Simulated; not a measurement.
# Th2Sb2, PBE with spin-orbit coupling: a self-consistent calculation at fixed positions

Program: an electronic-structure code (development build), plane waves with its own PAW datasets. The cell is strained, with displaced atoms. It was generated, and needn't be a real material.

## Input

Lengths are in Å, energies in eV and positions fractional. Keys for the starting density, mixing and convergence are left out.

```yaml
crystal:
  lattice:
    - [-3.274145, 6.384489, 3.25928]
    - [2.990054, -0.057056, 3.0893]
    - [3.066661, 3.155333, -0.133662]
  atoms:
    - { symbol: Th, position: [0.006309, 0.987132, 0.928398] }
    - { symbol: Th, position: [0.488018, 0.521911, 0.038228] }
    - { symbol: Sb, position: [0.242579, 0.826629, 0.36879] }
    - { symbol: Sb, position: [0.695431, 0.270794, 0.639647] }
kpoints:
  mp_grid: { grid: [3, 5, 5], shift: [0.5, 0.5, 0.0] }
magnetization:
  noncollinear: true
  spin_orbit: true
scf:
  occupations: { method: methfessel_paxton, width: 0.0586 }
hamiltonian:
  pseudopotentials: { kind: paw_fr }
  xc: pbe
basis:
  ecutwfc: 420
```

## Result

- Free energy: -39588.4146 eV per cell, -9897.1037 eV per atom (its zero depends on the PAW datasets)
- Energy extrapolated to zero smearing: -39588.4145 eV per cell
- Valence electrons: 54
- k-points at the start of the run: 38
- Spin: spinor wavefunctions, with every site's spin moment under 0.01 μB

Electrons near each atom are the smooth valence density's integral over a sphere (radii in Å: Th 1.40, Sb 1.40). The spheres may overlap, only waves up to 11 Å⁻¹ are summed, and the values aren't ionic charges.

| Atom | Electrons |
|---|---|
| Th 1 | 8.51 |
| Th 2 | 8.72 |
| Sb 3 | 13.51 |
| Sb 4 | 13.47 |

Long-wave Fourier components of the smooth valence density, as its integral over the cell times exp(-iG·r), in electrons:

| h k l | d, Å | Re | Im |
|---|---|---|---|
| 1 0 0 | 7.482 | -3.96 | -1.91 |
| 1 0 1 | 3.853 | -14.2 | 0.93 |
| 0 1 0 | 3.789 | 3.53 | 0.11 |
| 2 0 0 | 3.741 | -7.65 | -7.30 |
| 0 0 1 | 3.726 | -3.53 | 1.45 |
| 0 1 1 | 3.658 | 11.9 | 0.48 |
| 1 -1 0 | 3.606 | -7.66 | -9.38 |
| 1 1 1 | 3.520 | -8.01 | 3.26 |
| 1 1 0 | 3.192 | 26.3 | -2.09 |
| 2 0 1 | 3.187 | 23.1 | 6.77 |
| 1 -1 -1 | 3.093 | 17.5 | 5.80 |
| 1 0 -1 | 2.982 | 14.3 | 0.33 |
| 2 -1 0 | 2.888 | 1.63 | -0.22 |
| 2 1 1 | 2.859 | -6.67 | 1.89 |

This state isn't known to be the ground state.
